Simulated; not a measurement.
# Yb2Ni2Si2, a composed functional: a self-consistent calculation at fixed positions

Program: an electronic-structure code (development build), plane waves with its own PAW datasets. The cell is a known structure type with other elements put in, at an estimated volume. It was generated, and needn't be a real material.

## Input

Lengths are in Å, energies in eV and positions fractional. Keys for the starting density, mixing and convergence are left out.

```yaml
crystal:
  lattice:
    - [2.016641, 3.49292, 0.0]
    - [-2.016641, 3.49292, 0.0]
    - [0.0, 0.0, 6.982558]
  atoms:
    - { symbol: Yb, position: [0.0, 0.0, 0.0] }
    - { symbol: Yb, position: [0.0, 0.0, 0.5] }
    - { symbol: Ni, position: [0.3333, 0.3334, 0.25] }
    - { symbol: Ni, position: [0.6666, 0.6667, 0.75] }
    - { symbol: Si, position: [0.3333, 0.3334, 0.75] }
    - { symbol: Si, position: [0.6666, 0.6667, 0.25] }
kpoints:
  mp_grid: { grid: [3, 3, 2], shift: [0, 0, 0] }
magnetization:
  spin_polarized: false
scf:
  occupations: { method: fermi_dirac }
hamiltonian:
  pseudopotentials: { kind: paw }
  xc: { exchange: pbesol, correlation: pbesol, exx: { coeff: 0.174 } }
basis:
  ecutwfc: 420
```

## Result

The hybrid ran on the mesh above. Its free energy and density were then corrected to a 5×5×3 mesh, by adding the change that a PBEsol run showed between the two meshes.

- Free energy: -40267.9353 eV per cell, -6711.3226 eV per atom (its zero depends on the PAW datasets)
- Valence electrons: 92
- k-points at the start of the run: 8
- Spin: not polarised

Electrons near each atom are the smooth valence density's integral over a sphere (radii in Å: Yb 1.40, Ni 1.38, Si 1.40). The spheres may overlap, only waves up to 11 Å⁻¹ are summed, and the values aren't ionic charges.

| Atom | Electrons |
|---|---|
| Yb 1 | 22.22 |
| Yb 2 | 22.22 |
| Ni 3 | 18.02 |
| Ni 4 | 18.02 |
| Si 5 | 3.55 |
| Si 6 | 3.55 |

Long-wave Fourier components of the smooth valence density, as the integral over the cell of the density times exp(-iG·r), in electrons:

| h k l | d, Å | Re | Im |
|---|---|---|---|
| 0 1 0 | 3.493 | 19.7 | 0.01 |
| 1 0 0 | 3.493 | 19.7 | -0.01 |
| 1 1 0 | 3.493 | 19.7 | 0.00 |
| 0 0 2 | 3.491 | 3.30 | 0.00 |
| 0 1 1 | 3.124 | -22.1 | 0.01 |
| 0 1 -1 | 3.124 | 22.1 | -0.01 |
| 1 0 1 | 3.124 | -22.1 | -0.01 |
| 1 0 -1 | 3.124 | 22.1 | 0.01 |
| 1 1 1 | 3.124 | 22.1 | 0.00 |
| 1 1 -1 | 3.124 | -22.1 | 0.00 |
| 0 1 2 | 2.469 | 41.7 | 0.00 |
| 0 1 -2 | 2.469 | 41.7 | 0.00 |
| 1 0 2 | 2.469 | 41.7 | 0.00 |
| 1 0 -2 | 2.469 | 41.7 | 0.00 |

This state isn't known to be the ground state. Spin polarisation was switched off, and a magnetic state may lie much lower.
